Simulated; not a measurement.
# Ge2EuZn2, a composed functional: a self-consistent calculation at fixed positions

Program: an electronic-structure code (development build), plane waves with its own PAW datasets. The cell is a known structure type with other elements put in, at an estimated volume. It was generated, and needn't be a real material.

## Input

Lengths are in Å, energies in eV and positions fractional. Keys for the starting density, mixing and convergence are left out.

```yaml
crystal:
  lattice:
    - [0.0, 4.387046, 0.0]
    - [4.387046, 0.0, 0.0]
    - [2.193523, 2.193523, -5.653141]
  atoms:
    - { symbol: Ge, position: [0.386, 0.386, 0.228] }
    - { symbol: Ge, position: [0.614, 0.614, 0.772] }
    - { symbol: Eu, position: [0.0, 0.0, 0.0] }
    - { symbol: Zn, position: [0.75, 0.25, 0.5] }
    - { symbol: Zn, position: [0.25, 0.75, 0.5] }
kpoints:
  mp_grid: { grid: [5, 5, 3], shift: [0.0, 0.0, 0.5] }
magnetization:
  spin_polarized: false
scf:
  occupations: { method: fermi_dirac }
  lower_state_search: "off"
hamiltonian:
  pseudopotentials: { kind: paw }
  xc: { exchange: rpw86, correlation: lyp }
basis:
  ecutwfc: 420
```

## Result

- Free energy: -24167.0331 eV per cell, -4833.4066 eV per atom (its zero depends on the PAW datasets)
- Energy extrapolated to zero smearing: -24166.8485 eV per cell
- Valence electrons: 69
- k-points at the start of the run: 24
- Spin: not polarised

Electrons near each atom are the smooth valence density's integral over a sphere (radii in Å: Ge 1.40, Eu 1.40, Zn 1.40). The spheres may overlap, only waves up to 11 Å⁻¹ are summed, and the values aren't ionic charges.

| Atom | Electrons |
|---|---|
| Ge 1 | 13.01 |
| Ge 2 | 13.01 |
| Eu 3 | 14.74 |
| Zn 4 | 11.27 |
| Zn 5 | 11.27 |

Long-wave Fourier components of the smooth valence density, as its integral over the cell times exp(-iG·r), in electrons:

| h k l | d, Å | Re | Im |
|---|---|---|---|
| 0 0 1 | 5.653 | -3.95 | 0.00 |
| 0 1 0 | 4.090 | -4.99 | 0.00 |
| 0 1 1 | 4.090 | -5.00 | 0.00 |
| 1 0 0 | 4.090 | -4.99 | 0.00 |
| 1 0 1 | 4.090 | -5.00 | 0.00 |
| 1 1 1 | 3.102 | 12.4 | 0.00 |
| 1 -1 0 | 3.102 | 12.4 | 0.00 |
| 0 1 2 | 2.859 | 19.6 | 0.00 |
| 0 1 -1 | 2.859 | 19.6 | 0.00 |
| 1 0 2 | 2.859 | 19.6 | 0.00 |
| 1 0 -1 | 2.859 | 19.6 | 0.00 |
| 0 0 2 | 2.827 | 7.31 | 0.00 |
| 1 1 0 | 2.720 | 27.3 | 0.00 |
| 1 1 2 | 2.720 | 27.3 | 0.00 |

A later search on this cell and these settings reached a state 13 meV per atom lower, so the state above isn't the ground state.
